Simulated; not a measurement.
# B2Br6, r2SCAN: a self-consistent calculation at fixed positions

Program: an electronic-structure code (development build), plane waves with its own PAW datasets. The cell is a known structure type with other elements put in, then strained and with its atoms displaced. It was generated, and needn't be a real material.

## Input

Lengths are in Å, energies in eV and positions fractional. Keys for the starting density, mixing and convergence are left out.

```yaml
crystal:
  lattice:
    - [6.717151, -0.011264, -0.000865]
    - [-3.36833, 5.800725, 0.014769]
    - [-0.000931, 0.017803, 7.180841]
  atoms:
    - { symbol: B, position: [0.355467, 0.694044, 0.250897] }
    - { symbol: B, position: [0.650458, 0.314254, 0.76565] }
    - { symbol: Br, position: [0.334397, 0.013468, 0.241079] }
    - { symbol: Br, position: [0.338362, 0.326219, 0.757996] }
    - { symbol: Br, position: [0.053622, 0.311454, 0.226131] }
    - { symbol: Br, position: [0.669178, 0.017455, 0.742798] }
    - { symbol: Br, position: [0.676699, 0.672797, 0.267414] }
    - { symbol: Br, position: [0.039981, 0.70264, 0.737459] }
kpoints:
  mp_grid: { grid: [3, 3, 3], shift: [0.5, 0.0, 0.0] }
magnetization:
  spin_polarized: false
scf:
  occupations: { method: fermi_dirac, width: 0.1424 }
  lower_state_search: "off"
hamiltonian:
  pseudopotentials: { kind: paw }
  xc: r2scan
basis:
  ecutwfc: 500
```

## Result

- Free energy: -17069.5597 eV per cell, -2133.6950 eV per atom (its zero depends on the PAW datasets)
- Energy extrapolated to zero smearing: -17069.5592 eV per cell
- Valence electrons: 48
- k-points at the start of the run: 14
- Spin: not polarised

Electrons near each atom are the smooth valence density's integral over a sphere (radii in Å: B 1.15, Br 1.40). The spheres may overlap, only waves up to 11 Å⁻¹ are summed, and the values aren't ionic charges.

| Atom | Electrons |
|---|---|
| B 1 | 2.07 |
| B 2 | 2.17 |
| Br 3 | 5.94 |
| Br 4 | 5.98 |
| Br 5 | 5.93 |
| Br 6 | 6.02 |
| Br 7 | 5.95 |
| Br 8 | 5.89 |

Long-wave Fourier components of the smooth valence density, as its integral over the cell times exp(-iG·r), in electrons:

| h k l | d, Å | Re | Im |
|---|---|---|---|
| 0 0 1 | 7.181 | 0.35 | 0.08 |
| 1 -1 0 | 5.820 | -0.02 | -0.33 |
| 1 0 0 | 5.803 | -2.74 | -2.84 |
| 0 1 0 | 5.795 | 0.48 | -0.81 |
| 1 -1 -1 | 4.527 | -4.27 | 3.35 |
| 0 1 1 | 4.521 | 2.87 | -1.52 |
| 1 0 1 | 4.519 | -2.93 | -1.10 |
| 1 -1 1 | 4.516 | 3.87 | -2.45 |
| 1 0 -1 | 4.508 | 3.49 | -1.08 |
| 0 1 -1 | 4.499 | -2.94 | -2.05 |
| 0 0 2 | 3.590 | -24.6 | -0.92 |
| 2 -1 0 | 3.359 | -5.87 | 0.91 |
| 1 -2 0 | 3.354 | -9.41 | 0.53 |
| 1 1 0 | 3.344 | -6.87 | 1.38 |

This state isn't known to be the ground state.
